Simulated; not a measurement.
# Bi6K2Te, PBE: a self-consistent calculation at fixed positions

Program: an electronic-structure code (development build), plane waves with its own PAW datasets. The cell is a known structure type with other elements put in, then strained and with its atoms displaced. It was generated, and needn't be a real material.

## Input

Lengths are in Å, energies in eV and positions fractional. Keys for the starting density, mixing and convergence are left out.

```yaml
crystal:
  lattice:
    - [0.018529, 5.207759, 5.231638]
    - [5.218273, 0.018852, 5.231316]
    - [5.209449, 5.198612, 0.027676]
  atoms:
    - { symbol: Bi, position: [0.810966, 0.278941, 0.216152] }
    - { symbol: Bi, position: [0.212504, 0.726896, 0.257173] }
    - { symbol: Bi, position: [0.281571, 0.721073, 0.753076] }
    - { symbol: Bi, position: [0.74762, 0.269066, 0.746445] }
    - { symbol: Bi, position: [0.201743, 0.235338, 0.802731] }
    - { symbol: Bi, position: [0.725815, 0.720606, 0.275946] }
    - { symbol: K, position: [0.314224, 0.239057, 0.215697] }
    - { symbol: K, position: [0.743299, 0.770662, 0.747477] }
    - { symbol: Te, position: [0.027839, 0.994143, 0.012861] }
kpoints:
  mp_grid: { grid: [3, 3, 3], shift: [0.5, 0.5, 0.0] }
magnetization:
  spin_polarized: false
scf:
  occupations: { method: fermi_dirac }
  lower_state_search: "off"
hamiltonian:
  pseudopotentials: { kind: paw }
  xc: pbe
basis:
  ecutwfc: 420
```

## Result

- Free energy: -84424.0239 eV per cell, -9380.4471 eV per atom (its zero depends on the PAW datasets)
- Energy extrapolated to zero smearing: -84423.9311 eV per cell
- Valence electrons: 124
- k-points at the start of the run: 14
- Spin: not polarised

Electrons near each atom are the smooth valence density's integral over a sphere (radii in Å: Bi 1.40, K 1.40, Te 1.40). The spheres may overlap, only waves up to 11 Å⁻¹ are summed, and the values aren't ionic charges.

| Atom | Electrons |
|---|---|
| Bi 1 | 12.99 |
| Bi 2 | 13.20 |
| Bi 3 | 12.87 |
| Bi 4 | 12.84 |
| Bi 5 | 13.35 |
| Bi 6 | 12.82 |
| K 7 | 7.89 |
| K 8 | 7.87 |
| Te 9 | 15.27 |

Long-wave Fourier components of the smooth valence density, as its integral over the cell times exp(-iG·r), in electrons:

| h k l | d, Å | Re | Im |
|---|---|---|---|
| 1 1 1 | 6.036 | 13.6 | -1.73 |
| 1 0 0 | 6.007 | 17.0 | -1.69 |
| 0 1 0 | 6.006 | 6.07 | 0.27 |
| 0 0 1 | 5.993 | 19.1 | -1.14 |
| 1 1 0 | 5.218 | 21.6 | -10.7 |
| 0 1 1 | 5.205 | 22.4 | -6.57 |
| 1 0 1 | 5.194 | 21.8 | -10.0 |
| 1 2 1 | 3.694 | 4.06 | -2.24 |
| 2 1 1 | 3.691 | 1.89 | -27.0 |
| 1 1 2 | 3.680 | 3.25 | -5.73 |
| 1 0 -1 | 3.675 | 6.14 | -3.26 |
| 1 -1 0 | 3.673 | 3.35 | 1.07 |
| 0 1 -1 | 3.671 | 4.12 | -9.84 |
| 2 2 1 | 3.154 | 8.91 | 2.28 |

This state isn't known to be the ground state.
